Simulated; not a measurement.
# Hg2Ce2Cs2Se6, r2SCAN: a self-consistent calculation at fixed positions

Program: an electronic-structure code (development build), plane waves with its own PAW datasets. The cell is a known structure type with other elements put in, at an estimated volume. It was generated, and needn't be a real material.

## Input

Lengths are in Å, energies in eV and positions fractional. Keys for the starting density, mixing and convergence are left out.

```yaml
crystal:
  lattice:
    - [4.398634, 0.0, 0.0]
    - [2.199317, -7.979102, 0.0]
    - [0.0, 0.0, -11.399688]
  atoms:
    - { symbol: Hg, position: [0.45597, 0.08806, 0.75] }
    - { symbol: Hg, position: [0.54403, 0.91194, 0.25] }
    - { symbol: Ce, position: [0.0, 0.0, 0.0] }
    - { symbol: Ce, position: [0.0, 0.0, 0.5] }
    - { symbol: Cs, position: [0.74318, 0.51364, 0.75] }
    - { symbol: Cs, position: [0.25682, 0.48636, 0.25] }
    - { symbol: Se, position: [0.37525, 0.2495, 0.95087] }
    - { symbol: Se, position: [0.62475, 0.7505, 0.45087] }
    - { symbol: Se, position: [0.62475, 0.7505, 0.04913] }
    - { symbol: Se, position: [0.37525, 0.2495, 0.54913] }
    - { symbol: Se, position: [0.0619, 0.8762, 0.75] }
    - { symbol: Se, position: [0.9381, 0.1238, 0.25] }
kpoints:
  mp_grid: { grid: [4, 3, 2], shift: [0.0, 0.0, 0.5] }
magnetization:
  spin_polarized: false
scf:
  occupations: { method: fermi_dirac }
  lower_state_search: standard
hamiltonian:
  pseudopotentials: { kind: paw }
  xc: r2scan
basis:
  ecutwfc: 500
```

## Result

- Free energy: -85092.4462 eV per cell, -7091.0372 eV per atom (its zero depends on the PAW datasets)
- Energy extrapolated to zero smearing: -85092.1805 eV per cell
- Valence electrons: 178
- k-points at the start of the run: 7
- Spin: not polarised

Electrons near each atom are the smooth valence density's integral over a sphere (radii in Å: Hg 1.40, Ce 1.40, Cs 1.40, Se 1.40). The spheres may overlap, only waves up to 11 Å⁻¹ are summed, and the values aren't ionic charges.

| Atom | Electrons |
|---|---|
| Hg 1 | 18.62 |
| Hg 2 | 18.62 |
| Ce 3 | 9.23 |
| Ce 4 | 9.23 |
| Cs 5 | 6.69 |
| Cs 6 | 6.69 |
| Se 7 | 15.06 |
| Se 8 | 15.06 |
| Se 9 | 15.06 |
| Se 10 | 15.06 |
| Se 11 | 15.08 |
| Se 12 | 15.08 |

Long-wave Fourier components of the smooth valence density, as its integral over the cell times exp(-iG·r), in electrons:

| h k l | d, Å | Re | Im |
|---|---|---|---|
| 0 1 0 | 7.979 | 58.6 | 0.00 |
| 0 1 1 | 6.537 | 14.9 | 0.00 |
| 0 1 -1 | 6.537 | -14.9 | 0.00 |
| 0 0 2 | 5.700 | -11.5 | 0.00 |
| 0 1 2 | 4.638 | -20.5 | 0.00 |
| 0 1 -2 | 4.638 | -20.5 | 0.00 |
| 1 0 0 | 4.240 | -29.1 | 0.00 |
| 1 1 0 | 4.240 | -29.1 | 0.00 |
| 0 2 0 | 3.990 | -14.8 | 0.00 |
| 1 0 1 | 3.974 | 19.6 | 0.00 |
| 1 0 -1 | 3.974 | -19.6 | 0.00 |
| 1 1 1 | 3.974 | -19.6 | 0.00 |
| 1 1 -1 | 3.974 | 19.6 | 0.00 |
| 0 2 1 | 3.766 | 2.74 | 0.00 |

This state isn't known to be the ground state.
